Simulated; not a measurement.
# Sc4Sb2, PBE: a self-consistent calculation at fixed positions

Program: an electronic-structure code (development build), plane waves with its own PAW datasets. The cell is strained, with displaced atoms. It was generated, and needn't be a real material.

## Input

Lengths are in Å, energies in eV and positions fractional. Keys for the starting density, mixing and convergence are left out.

```yaml
crystal:
  lattice:
    - [4.120156, -0.033178, 0.039554]
    - [-0.033178, 4.307106, 0.051598]
    - [0.073398, 0.095746, 7.854096]
  atoms:
    - { symbol: Sc, position: [0.719517, 0.219866, 0.991572] }
    - { symbol: Sc, position: [0.230077, 0.690627, 0.9897] }
    - { symbol: Sc, position: [0.315773, 0.275046, 0.366967] }
    - { symbol: Sc, position: [0.789073, 0.746784, 0.655846] }
    - { symbol: Sb, position: [0.38597, 0.224493, 0.681602] }
    - { symbol: Sb, position: [0.768038, 0.701381, 0.285431] }
kpoints:
  mp_grid: { grid: [5, 4, 3], shift: [0.0, 0.5, 0.5] }
magnetization:
  spin_polarized: false
scf:
  occupations: { method: fermi_dirac }
  lower_state_search: "off"
hamiltonian:
  pseudopotentials: { kind: paw }
  xc: pbe
basis:
  ecutwfc: 420
```

## Result

- Free energy: -21515.0649 eV per cell, -3585.8442 eV per atom (its zero depends on the PAW datasets)
- Energy extrapolated to zero smearing: -21514.9668 eV per cell
- Valence electrons: 74
- k-points at the start of the run: 30
- Spin: not polarised

Electrons near each atom are the smooth valence density's integral over a sphere (radii in Å: Sc 1.40, Sb 1.40). The spheres may overlap, only waves up to 11 Å⁻¹ are summed, and the values aren't ionic charges.

| Atom | Electrons |
|---|---|
| Sc 1 | 9.60 |
| Sc 2 | 9.57 |
| Sc 3 | 9.68 |
| Sc 4 | 9.59 |
| Sb 5 | 13.45 |
| Sb 6 | 13.32 |

Long-wave Fourier components of the smooth valence density, as the integral over the cell of the density times exp(-iG·r), in electrons:

| h k l | d, Å | Re | Im |
|---|---|---|---|
| 0 0 1 | 7.851 | -1.05 | 1.13 |
| 0 1 0 | 4.306 | -4.51 | -0.72 |
| 1 0 0 | 4.119 | -8.96 | 4.12 |
| 0 0 2 | 3.926 | -5.09 | -1.16 |
| 0 1 1 | 3.815 | 7.05 | 7.86 |
| 0 1 -1 | 3.737 | -7.83 | -2.76 |
| 1 0 1 | 3.677 | 8.82 | -3.57 |
| 1 0 -1 | 3.619 | -1.69 | 5.60 |
| 1 -1 0 | 3.001 | 12.8 | -13.0 |
| 1 1 0 | 2.953 | -15.6 | 14.0 |
| 0 1 2 | 2.937 | 1.97 | -7.23 |
| 1 0 2 | 2.869 | 5.66 | -4.29 |
| 0 1 -2 | 2.866 | -0.85 | -0.68 |
| 1 0 -2 | 2.815 | -0.32 | -7.13 |

This state isn't known to be the ground state.
